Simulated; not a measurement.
# Si2Se2ZrEr, PBE: a self-consistent calculation at fixed positions

Program: an electronic-structure code (development build), plane waves with its own PAW datasets. The cell is a crystal's, with a point defect. It was generated, and needn't be a real material.

## Input

Lengths are in Å, energies in eV and positions fractional. Keys for the starting density, mixing and convergence are left out.

```yaml
crystal:
  lattice:
    - [3.764991, -0.024254, -0.017785]
    - [-0.024254, 3.76599, 0.002276]
    - [-0.041028, 0.005251, 8.684978]
  atoms:
    - { symbol: Si, position: [0.012609, 0.969321, 0.990822] }
    - { symbol: Si, position: [0.494764, 0.4489, 0.996954] }
    - { symbol: Se, position: [0.540826, 0.97222, 0.639964] }
    - { symbol: Se, position: [0.050731, 0.432072, 0.372403] }
    - { symbol: Zr, position: [0.481338, 0.029624, 0.244881] }
    - { symbol: Er, position: [0.91113, 0.561401, 0.770013] }
kpoints:
  mp_grid: { grid: [5, 5, 2], shift: [0.5, 0.5, 0.0] }
magnetization:
  spin_polarized: false
scf:
  occupations: { method: fermi_dirac }
  lower_state_search: "off"
hamiltonian:
  pseudopotentials: { kind: paw }
  xc: pbe
basis:
  ecutwfc: 420
```

## Result

- Free energy: -28483.0515 eV per cell, -4747.1752 eV per atom (its zero depends on the PAW datasets)
- Energy extrapolated to zero smearing: -28482.7826 eV per cell
- Valence electrons: 74
- k-points at the start of the run: 26
- Spin: not polarised

Electrons near each atom are the smooth valence density's integral over a sphere (radii in Å: Si 1.40, Se 1.40, Zr 1.40, Er 1.40). The spheres may overlap, only waves up to 11 Å⁻¹ are summed, and the values aren't ionic charges.

| Atom | Electrons |
|---|---|
| Si 1 | 3.45 |
| Si 2 | 3.45 |
| Se 3 | 15.16 |
| Se 4 | 15.08 |
| Zr 5 | 10.00 |
| Er 6 | 20.41 |

Long-wave Fourier components of the smooth valence density, as its integral over the cell times exp(-iG·r), in electrons:

| h k l | d, Å | Re | Im |
|---|---|---|---|
| 0 0 1 | 8.685 | -10.4 | 10.8 |
| 0 0 2 | 4.342 | -23.8 | 4.36 |
| 0 1 0 | 3.766 | -7.09 | 1.64 |
| 1 0 0 | 3.765 | 6.46 | 6.97 |
| 1 0 -1 | 3.466 | 15.2 | -1.64 |
| 0 1 1 | 3.456 | -14.0 | -1.75 |
| 0 1 -1 | 3.454 | 10.9 | 6.97 |
| 1 0 1 | 3.442 | -13.2 | 4.68 |
| 0 0 3 | 2.895 | 13.1 | -9.30 |
| 1 0 -2 | 2.858 | -8.52 | -30.6 |
| 0 1 2 | 2.846 | 10.3 | -27.7 |
| 0 1 -2 | 2.843 | 0.81 | 19.0 |
| 1 0 2 | 2.831 | -0.44 | 16.4 |
| 1 -1 0 | 2.680 | -27.7 | -1.85 |

This state isn't known to be the ground state.
